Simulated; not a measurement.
# RuSn6Mn6, PBE: a self-consistent calculation at fixed positions

Program: an electronic-structure code (development build), plane waves with its own PAW datasets. The cell is a known structure type with other elements put in, then strained and with its atoms displaced. It was generated, and needn't be a real material.

## Input

Lengths are in Å, energies in eV and positions fractional. Keys for the starting density, mixing and convergence are left out.

```yaml
crystal:
  lattice:
    - [2.731719, 4.724851, 0.012357]
    - [-2.691567, 4.701669, -0.004534]
    - [0.02756, 0.007369, 8.817976]
  atoms:
    - { symbol: Ru, position: [0.979742, 0.979559, 0.0012] }
    - { symbol: Sn, position: [0.329581, 0.325505, 0.487453] }
    - { symbol: Sn, position: [0.679156, 0.680392, 0.505346] }
    - { symbol: Sn, position: [0.37059, 0.294681, 0.021918] }
    - { symbol: Sn, position: [0.698206, 0.646137, 0.982811] }
    - { symbol: Sn, position: [0.038779, 0.944436, 0.626068] }
    - { symbol: Sn, position: [0.006457, 0.034767, 0.369709] }
    - { symbol: Mn, position: [0.478647, 0.449573, 0.760947] }
    - { symbol: Mn, position: [0.484818, 0.997513, 0.716301] }
    - { symbol: Mn, position: [0.978888, 0.562007, 0.787192] }
    - { symbol: Mn, position: [0.053799, 0.476134, 0.220445] }
    - { symbol: Mn, position: [0.521645, 0.006216, 0.234652] }
    - { symbol: Mn, position: [0.529576, 0.523927, 0.258754] }
kpoints:
  mp_grid: { grid: [4, 4, 2], shift: [0.5, 0.5, 0.5] }
magnetization:
  spin_polarized: false
scf:
  occupations: { method: fermi_dirac, width: 0.0486 }
  lower_state_search: "off"
hamiltonian:
  pseudopotentials: { kind: paw }
  xc: pbe
basis:
  ecutwfc: 420
```

## Result

- Free energy: -65405.9318 eV per cell, -5031.2255 eV per atom (its zero depends on the PAW datasets)
- Energy extrapolated to zero smearing: -65405.8251 eV per cell
- Valence electrons: 190
- k-points at the start of the run: 16
- Spin: not polarised

Electrons near each atom are the smooth valence density's integral over a sphere (radii in Å: Ru 1.40, Sn 1.40, Mn 1.40). The spheres may overlap, only waves up to 11 Å⁻¹ are summed, and the values aren't ionic charges.

| Atom | Electrons |
|---|---|
| Ru 1 | 14.70 |
| Sn 2 | 12.49 |
| Sn 3 | 12.49 |
| Sn 4 | 12.69 |
| Sn 5 | 12.63 |
| Sn 6 | 12.60 |
| Sn 7 | 12.55 |
| Mn 8 | 14.52 |
| Mn 9 | 14.74 |
| Mn 10 | 14.81 |
| Mn 11 | 14.70 |
| Mn 12 | 14.72 |
| Mn 13 | 14.53 |

Long-wave Fourier components of the smooth valence density, as its integral over the cell times exp(-iG·r), in electrons:

| h k l | d, Å | Re | Im |
|---|---|---|---|
| 0 0 1 | 8.818 | 1.46 | -1.73 |
| 1 0 0 | 4.718 | -12.5 | -0.13 |
| 1 1 0 | 4.713 | -17.5 | 10.4 |
| 0 1 0 | 4.683 | -9.23 | 1.96 |
| 0 0 2 | 4.409 | -18.3 | -3.25 |
| 1 0 1 | 4.171 | 2.91 | 6.30 |
| 1 1 1 | 4.159 | -10.5 | 6.23 |
| 1 1 -1 | 4.154 | 2.08 | 6.06 |
| 1 0 -1 | 4.149 | 3.95 | 4.46 |
| 0 1 -1 | 4.144 | 0.78 | -1.52 |
| 0 1 1 | 4.128 | -16.7 | -0.35 |
| 1 0 2 | 3.231 | 10.1 | 10.5 |
| 1 1 2 | 3.222 | 14.2 | 4.61 |
| 0 1 -2 | 3.218 | 13.3 | 10.8 |

This state isn't known to be the ground state.
